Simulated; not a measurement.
# I4Te2O6, r2SCAN: a self-consistent calculation at fixed positions

Program: an electronic-structure code (development build), plane waves with its own PAW datasets. The cell is a known structure type with other elements put in, at an estimated volume. It was generated, and needn't be a real material.

## Input

Lengths are in Å, energies in eV and positions fractional. Keys for the starting density, mixing and convergence are left out.

```yaml
crystal:
  lattice:
    - [6.52689, 0.0, 0.0]
    - [0.0, 11.585833, 0.0]
    - [0.0, 0.0, 4.106967]
  atoms:
    - { symbol: I, position: [0.1907, 0.5528, 0.0] }
    - { symbol: I, position: [0.8093, 0.4472, 0.0] }
    - { symbol: I, position: [0.8093, 0.0528, 0.0] }
    - { symbol: I, position: [0.1907, 0.9472, 0.0] }
    - { symbol: Te, position: [0.4452, 0.25, 0.4991] }
    - { symbol: Te, position: [0.5548, 0.75, 0.4991] }
    - { symbol: O, position: [0.501, 0.13, 0.878] }
    - { symbol: O, position: [0.499, 0.87, 0.878] }
    - { symbol: O, position: [0.499, 0.63, 0.878] }
    - { symbol: O, position: [0.501, 0.37, 0.878] }
    - { symbol: O, position: [0.734, 0.25, 0.438] }
    - { symbol: O, position: [0.266, 0.75, 0.438] }
kpoints:
  mp_grid: { grid: [3, 2, 5], shift: [0.5, 0.0, 0.5] }
magnetization:
  spin_polarized: false
scf:
  occupations: { method: fermi_dirac, width: 0.0158 }
  lower_state_search: "off"
hamiltonian:
  pseudopotentials: { kind: paw }
  xc: r2scan
basis:
  ecutwfc: 500
```

## Result

- Free energy: -47496.6451 eV per cell, -3958.0538 eV per atom (its zero depends on the PAW datasets)
- Energy extrapolated to zero smearing: -47496.6363 eV per cell
- Valence electrons: 136
- k-points at the start of the run: 12
- Spin: not polarised

Electrons near each atom are the smooth valence density's integral over a sphere (radii in Å: I 1.40, Te 1.40, O 0.95). The spheres may overlap, only waves up to 11 Å⁻¹ are summed, and the values aren't ionic charges.

| Atom | Electrons |
|---|---|
| I 1 | 14.91 |
| I 2 | 14.91 |
| I 3 | 14.91 |
| I 4 | 14.91 |
| Te 5 | 14.09 |
| Te 6 | 14.09 |
| O 7 | 5.53 |
| O 8 | 5.53 |
| O 9 | 5.53 |
| O 10 | 5.53 |
| O 11 | 5.58 |
| O 12 | 5.58 |

Long-wave Fourier components of the smooth valence density, as its integral over the cell times exp(-iG·r), in electrons:

| h k l | d, Å | Re | Im |
|---|---|---|---|
| 1 0 0 | 6.527 | -28.0 | 0.00 |
| 0 2 0 | 5.793 | 6.30 | 0.00 |
| 1 1 0 | 5.687 | 19.8 | 0.00 |
| 1 -1 0 | 5.687 | -19.8 | 0.00 |
| 1 2 0 | 4.333 | 39.1 | 0.00 |
| 1 -2 0 | 4.333 | 39.1 | 0.00 |
| 0 0 1 | 4.107 | 32.2 | 10.3 |
| 1 0 1 | 3.476 | 22.6 | -12.9 |
| 1 0 -1 | 3.476 | 22.6 | 12.9 |
| 0 2 1 | 3.350 | 62.3 | 3.08 |
| 0 2 -1 | 3.350 | 62.3 | -3.08 |
| 1 1 1 | 3.329 | 11.1 | -3.43 |
| 1 1 -1 | 3.329 | 11.1 | 3.43 |
| 1 -1 1 | 3.329 | -11.1 | 3.43 |

This state isn't known to be the ground state.
